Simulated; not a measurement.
# TeIr3O5, a composed functional: a self-consistent calculation at fixed positions

Program: an electronic-structure code (development build), plane waves with its own PAW datasets. The cell is a crystal's, with a point defect. It was generated, and needn't be a real material.

## Input

Lengths are in Å, energies in eV and positions fractional. Keys for the starting density, mixing and convergence are left out.

```yaml
crystal:
  lattice:
    - [5.165546, -0.01336, -0.000243]
    - [-2.594344, 4.591409, 0.006782]
    - [-2.586848, 1.541833, 4.760653]
  atoms:
    - { symbol: Te, position: [0.156718, 0.839541, 0.472588] }
    - { symbol: Ir, position: [0.637143, 0.339126, 0.94599] }
    - { symbol: Ir, position: [0.361934, 0.683574, 0.042418] }
    - { symbol: O, position: [0.445551, 0.237378, 0.260013] }
    - { symbol: O, position: [0.745235, 0.941475, 0.25333] }
    - { symbol: O, position: [0.039997, 0.527488, 0.272518] }
    - { symbol: Ir, position: [0.870207, 0.170933, 0.544366] }
    - { symbol: O, position: [0.56248, 0.752979, 0.74889] }
    - { symbol: O, position: [0.951452, 0.443056, 0.760028] }
kpoints:
  mp_grid: { grid: [4, 4, 4], shift: [0.0, 0.5, 0.5] }
magnetization:
  spin_polarized: false
scf:
  occupations: { method: fermi_dirac, width: 0.0104 }
  lower_state_search: "off"
hamiltonian:
  pseudopotentials: { kind: paw }
  xc: { exchange: { rpw86: 0.27, pbe: 0.73 }, correlation: lyp }
total_charge: -1
basis:
  ecutwfc: 420
```

## Result

- Free energy: -45635.1149 eV per cell, -5070.5683 eV per atom (its zero depends on the PAW datasets)
- Energy extrapolated to zero smearing: -45635.1142 eV per cell
- Valence electrons: 98
- k-points at the start of the run: 32
- Spin: not polarised

Electrons near each atom are the smooth valence density's integral over a sphere (radii in Å: Te 1.40, Ir 1.40, O 0.95). The spheres may overlap, only waves up to 11 Å⁻¹ are summed, and the values aren't ionic charges.

| Atom | Electrons |
|---|---|
| Te 1 | 14.51 |
| Ir 2 | 16.13 |
| Ir 3 | 16.20 |
| O 4 | 5.75 |
| O 5 | 5.81 |
| O 6 | 5.83 |
| Ir 7 | 16.40 |
| O 8 | 5.78 |
| O 9 | 5.80 |

Long-wave Fourier components of the smooth valence density, as its integral over the cell times exp(-iG·r), in electrons:

| h k l | d, Å | Re | Im |
|---|---|---|---|
| 0 0 1 | 4.758 | -0.28 | -2.56 |
| 0 1 0 | 4.361 | -4.12 | 0.39 |
| 1 -1 -1 | 4.303 | 2.59 | -0.18 |
| 1 0 0 | 4.285 | -1.26 | 4.95 |
| 0 1 1 | 3.862 | -16.5 | -2.85 |
| 1 -1 0 | 3.810 | -22.0 | 5.62 |
| 1 0 -1 | 3.799 | -18.2 | -0.25 |
| 0 1 -1 | 2.812 | -20.6 | 5.48 |
| 1 -1 -2 | 2.801 | -24.8 | -3.05 |
| 1 0 1 | 2.796 | -30.6 | 1.32 |
| 1 -2 -1 | 2.636 | 25.9 | 5.30 |
| 1 1 0 | 2.625 | 21.8 | -0.37 |
| 2 -1 -1 | 2.583 | 24.3 | -4.25 |
| 0 1 2 | 2.427 | 6.62 | -2.24 |

This state isn't known to be the ground state.
